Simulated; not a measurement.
# Sr2CuO3, r2SCAN: a self-consistent calculation at fixed positions

Program: an electronic-structure code (development build), plane waves with its own PAW datasets. The cell is strained, with displaced atoms. It was generated, and needn't be a real material.

## Input

Lengths are in Å, energies in eV and positions fractional. Keys for the starting density, mixing and convergence are left out.

```yaml
crystal:
  lattice:
    - [0.000137, 0.003081, 3.524163]
    - [-0.003633, -3.873192, -0.003458]
    - [6.371058, 1.940947, -1.760103]
  atoms:
    - { symbol: Sr, position: [0.363989, 0.850197, 0.701398] }
    - { symbol: Sr, position: [0.655304, 0.157412, 0.300742] }
    - { symbol: Cu, position: [0.987989, 0.512168, 0.999901] }
    - { symbol: O, position: [0.161922, 0.658924, 0.309256] }
    - { symbol: O, position: [0.818902, 0.332451, 0.68712] }
    - { symbol: O, position: [0.997929, 0.0055, 0.002551] }
kpoints:
  mp_grid: { grid: [5, 5, 3], shift: [0.0, 0.5, 0.5] }
magnetization:
  spin_polarized: true
scf:
  occupations: { method: fermi_dirac, width: 0.012 }
hamiltonian:
  pseudopotentials: { kind: paw }
  xc: r2scan
basis:
  ecutwfc: 500
```

## Result

- Free energy: -15453.1663 eV per cell, -2575.5277 eV per atom (its zero depends on the PAW datasets)
- Energy extrapolated to zero smearing: -15453.1656 eV per cell
- Valence electrons: 57
- k-points at the start of the run: 38
- Spin: collinear
- Total spin moment of the cell: about 0.2 μB

Electrons near each atom are the smooth valence density's integral over a sphere (radii in Å: Sr 1.40, Cu 1.40, O 0.95). The spheres may overlap, only waves up to 11 Å⁻¹ are summed, and the values aren't ionic charges. The spin moments are the program's own, from other spheres that don't overlap.

| Atom | Electrons | Spin moment, μB |
|---|---|---|
| Sr 1 | 8.14 | 0.00 |
| Sr 2 | 8.14 | 0.00 |
| Cu 3 | 19.09 | 0.13 |
| O 4 | 5.67 | 0.02 |
| O 5 | 5.67 | 0.02 |
| O 6 | 5.71 | 0.03 |

Long-wave Fourier components of the smooth valence density, as its integral over the cell times exp(-iG·r), in electrons:

| h k l | d, Å | Re | Im |
|---|---|---|---|
| 0 0 1 | 6.369 | 14.1 | -0.10 |
| 0 1 -1 | 3.708 | -9.57 | 0.90 |
| 0 1 0 | 3.704 | -9.19 | 0.71 |
| 1 0 0 | 3.397 | 18.2 | 1.89 |
| 1 0 -1 | 3.397 | 20.3 | 1.92 |
| 0 0 2 | 3.185 | 4.50 | -0.17 |
| 0 1 -2 | 2.864 | -9.41 | 1.21 |
| 0 1 1 | 2.859 | -9.37 | 1.45 |
| 1 0 1 | 2.712 | 17.3 | -0.08 |
| 1 0 -2 | 2.712 | 17.7 | 0.54 |
| 1 -1 0 | 2.609 | -25.2 | -1.85 |
| 1 1 -1 | 2.604 | -25.3 | -0.03 |
| 1 -1 1 | 2.415 | -3.94 | -1.78 |
| 1 -1 -1 | 2.413 | -4.04 | -1.72 |

This state isn't known to be the ground state.
